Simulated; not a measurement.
# Au3Sc, r2SCAN: a self-consistent calculation at fixed positions

Program: an electronic-structure code (development build), plane waves with its own PAW datasets. The cell is a known structure type with other elements put in, at an estimated volume. It was generated, and needn't be a real material.

## Input

Lengths are in Å, energies in eV and positions fractional. Keys for the starting density, mixing and convergence are left out.

```yaml
crystal:
  lattice:
    - [4.224087, 0.0, 0.0]
    - [0.0, 4.224087, 0.0]
    - [0.0, 0.0, 4.224087]
  atoms:
    - { symbol: Au, position: [0.0, 0.5, 0.5] }
    - { symbol: Au, position: [0.5, 0.0, 0.5] }
    - { symbol: Au, position: [0.5, 0.5, 0.0] }
    - { symbol: Sc, position: [0.0, 0.0, 0.0] }
kpoints:
  mp_grid: { grid: [4, 4, 4], shift: [0.5, 0.5, 0.5] }
magnetization:
  spin_polarized: false
scf:
  occupations: { method: fermi_dirac }
  lower_state_search: "off"
hamiltonian:
  pseudopotentials: { kind: paw }
  xc: r2scan
basis:
  ecutwfc: 500
```

## Result

- Free energy: -41632.9613 eV per cell, -10408.2403 eV per atom (its zero depends on the PAW datasets)
- Energy extrapolated to zero smearing: -41632.8858 eV per cell
- Valence electrons: 68
- k-points at the start of the run: 4
- Spin: not polarised

Electrons near each atom are the smooth valence density's integral over a sphere (radii in Å: Au 1.40, Sc 1.40). The spheres may overlap, only waves up to 11 Å⁻¹ are summed, and the values aren't ionic charges.

| Atom | Electrons |
|---|---|
| Au 1 | 17.87 |
| Au 2 | 17.87 |
| Au 3 | 17.87 |
| Sc 4 | 9.36 |

Long-wave Fourier components of the smooth valence density, as the integral over the cell of the density times exp(-iG·r), in electrons:

| h k l | d, Å | Re | Im |
|---|---|---|---|
| 0 0 1 | 4.224 | -6.86 | 0.00 |
| 0 1 0 | 4.224 | -6.86 | 0.00 |
| 1 0 0 | 4.224 | -6.86 | 0.00 |
| 0 1 1 | 2.987 | -5.50 | 0.00 |
| 0 1 -1 | 2.987 | -5.50 | 0.00 |
| 1 0 1 | 2.987 | -5.50 | 0.00 |
| 1 0 -1 | 2.987 | -5.50 | 0.00 |
| 1 1 0 | 2.987 | -5.50 | 0.00 |
| 1 -1 0 | 2.987 | -5.50 | 0.00 |
| 1 1 1 | 2.439 | 33.3 | 0.00 |
| 1 1 -1 | 2.439 | 33.3 | 0.00 |
| 1 -1 1 | 2.439 | 33.3 | 0.00 |
| 1 -1 -1 | 2.439 | 33.3 | 0.00 |
| 0 0 2 | 2.112 | 27.5 | 0.00 |

This state isn't known to be the ground state.
